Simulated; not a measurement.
# NdHg2SiC, PBE +U: a self-consistent calculation at fixed positions

Program: an electronic-structure code (development build), plane waves with its own PAW datasets. The cell is a crystal's, with a point defect. It was generated, and needn't be a real material.

## Input

Lengths are in Å, energies in eV and positions fractional. Keys for the starting density, mixing and convergence are left out.

```yaml
crystal:
  lattice:
    - [-2.304032, 3.29604, 4.788082]
    - [4.245953, -0.067886, -0.11533]
    - [2.200035, 3.341689, -4.865796]
  atoms:
    - { symbol: Nd, position: [0.314849, 0.81679, 0.677665], spin: 3.0 }
    - { symbol: Hg, position: [0.80746, 0.489953, 0.793651], spin: 0.0 }
    - { symbol: Hg, position: [0.197675, 0.49891, 0.200903], spin: 0.0 }
    - { symbol: Si, position: [0.007393, 0.012843, 0.994972], spin: 0.0 }
    - { symbol: C, position: [0.525863, 0.512682, 0.502207], spin: 0.0 }
kpoints:
  mp_grid: { grid: [4, 5, 3], shift: [0.0, 0.0, 0.5] }
magnetization:
  spin_polarized: true
scf:
  occupations: { method: fermi_dirac }
hamiltonian:
  pseudopotentials: { kind: paw }
  xc: pbe
  hubbard:
    projectors: all-electron-ortho-atomic
    sites: [{ species: Nd, l: f, u_eff: 4.32 }]
basis:
  ecutwfc: 420
```

## Result

- Free energy: -35838.9807 eV per cell, -7167.7961 eV per atom (its zero depends on the PAW datasets)
- Energy extrapolated to zero smearing: -35838.9199 eV per cell
- Valence electrons: 62
- k-points at the start of the run: 31
- Spin: collinear
- Total spin moment of the cell: about 3.5 μB

Electrons near each atom are the smooth valence density's integral over a sphere (radii in Å: Nd 1.40, Hg 1.40, Si 1.40, C 1.06). The spheres may overlap, only waves up to 11 Å⁻¹ are summed, and the values aren't ionic charges. The spin moments are the program's own, from other spheres that don't overlap.

| Atom | Electrons | Spin moment, μB |
|---|---|---|
| Nd 1 | 11.47 | 3.36 |
| Hg 2 | 19.08 | 0.00 |
| Hg 3 | 18.91 | 0.00 |
| Si 4 | 3.44 | -0.01 |
| C 5 | 3.72 | -0.01 |

Eigenvalues of the Hubbard occupation matrices (spin up; spin down):

- Nd 1 4f: 0.00 0.00 0.01 0.45 1.00 1.00 1.00; 0.00 0.00 0.00 0.00 0.00 0.00 0.01

Long-wave Fourier components of the smooth valence density, as its integral over the cell times exp(-iG·r), in electrons:

| h k l | d, Å | Re | Im |
|---|---|---|---|
| 0 0 1 | 5.508 | 4.37 | 9.84 |
| 1 0 0 | 5.381 | 6.55 | -9.41 |
| 1 0 -1 | 4.763 | 31.8 | 5.67 |
| 1 -1 -1 | 3.955 | -27.1 | 10.0 |
| 0 1 0 | 3.797 | -26.9 | 6.60 |
| 1 -1 0 | 3.626 | -13.9 | 0.26 |
| 0 1 1 | 3.521 | -10.8 | -1.01 |
| 1 0 1 | 3.317 | -9.94 | -0.17 |
| 2 -1 -1 | 2.933 | -2.66 | -4.46 |
| 1 -1 -2 | 2.914 | 2.14 | -4.65 |
| 1 0 -2 | 2.892 | 10.5 | 1.41 |
| 0 1 -1 | 2.840 | -0.52 | -5.06 |
| 2 0 -1 | 2.837 | 13.9 | 1.79 |
| 1 1 0 | 2.755 | -0.44 | -4.98 |

This state isn't known to be the ground state. An open f shell has many self-consistent states, and a run often ends in a higher one.
